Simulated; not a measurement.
# F6Cs2ZrB, r2SCAN: a self-consistent calculation at fixed positions

Program: an electronic-structure code (development build), plane waves with its own PAW datasets. The cell is a known structure type with other elements put in, at an estimated volume. It was generated, and needn't be a real material.

## Input

Lengths are in Å, energies in eV and positions fractional. Keys for the starting density, mixing and convergence are left out.

```yaml
crystal:
  lattice:
    - [0.0, 5.897491, 0.0]
    - [5.897491, 0.0, 0.0]
    - [2.948745, 2.948745, -4.322997]
  atoms:
    - { symbol: F, position: [0.218, 0.218, 0.564] }
    - { symbol: F, position: [0.782, 0.782, 0.436] }
    - { symbol: F, position: [0.21, 0.21, 0.0] }
    - { symbol: F, position: [0.21, 0.79, 0.0] }
    - { symbol: F, position: [0.79, 0.79, 0.0] }
    - { symbol: F, position: [0.79, 0.21, 0.0] }
    - { symbol: Cs, position: [0.25, 0.75, 0.5] }
    - { symbol: Cs, position: [0.75, 0.25, 0.5] }
    - { symbol: Zr, position: [0.0, 0.0, 0.0] }
    - { symbol: B, position: [0.5, 0.5, 0.0] }
kpoints:
  mp_grid: { grid: [4, 4, 4], shift: [0.0, 0.0, 0.5] }
magnetization:
  spin_polarized: false
scf:
  occupations: { method: gaussian, width: 0.1322 }
  lower_state_search: "off"
hamiltonian:
  pseudopotentials: { kind: paw }
  xc: r2scan
basis:
  ecutwfc: 500
```

## Result

- Free energy: -20584.0067 eV per cell, -2058.4007 eV per atom (its zero depends on the PAW datasets)
- Energy extrapolated to zero smearing: -20583.9679 eV per cell
- Valence electrons: 75
- k-points at the start of the run: 11
- Spin: not polarised

Electrons near each atom are the smooth valence density's integral over a sphere (radii in Å: F 0.96, Cs 1.40, Zr 1.40, B 1.15). The spheres may overlap, only waves up to 11 Å⁻¹ are summed, and the values aren't ionic charges.

| Atom | Electrons |
|---|---|
| F 1 | 6.84 |
| F 2 | 6.84 |
| F 3 | 6.93 |
| F 4 | 6.93 |
| F 5 | 6.93 |
| F 6 | 6.93 |
| Cs 7 | 6.75 |
| Cs 8 | 6.75 |
| Zr 9 | 13.27 |
| B 10 | 2.04 |

Long-wave Fourier components of the smooth valence density, as its integral over the cell times exp(-iG·r), in electrons:

| h k l | d, Å | Re | Im |
|---|---|---|---|
| 0 1 0 | 4.872 | 15.5 | 0.00 |
| 1 0 0 | 4.872 | 15.5 | 0.00 |
| 0 1 1 | 4.872 | 15.5 | 0.00 |
| 1 0 1 | 4.872 | 15.5 | 0.00 |
| 0 0 1 | 4.323 | 13.4 | 0.00 |
| 1 -1 0 | 4.170 | 14.1 | 0.00 |
| 1 1 1 | 4.170 | 14.1 | 0.00 |
| 1 1 0 | 3.001 | 4.38 | 0.00 |
| 1 -1 1 | 3.001 | 4.38 | 0.00 |
| 1 -1 -1 | 3.001 | 4.38 | 0.00 |
| 1 1 2 | 3.001 | 4.38 | 0.00 |
| 0 2 1 | 2.949 | 4.63 | 0.00 |
| 2 0 1 | 2.949 | 4.63 | 0.00 |
| 0 1 2 | 2.589 | 3.42 | 0.00 |

This state isn't known to be the ground state.
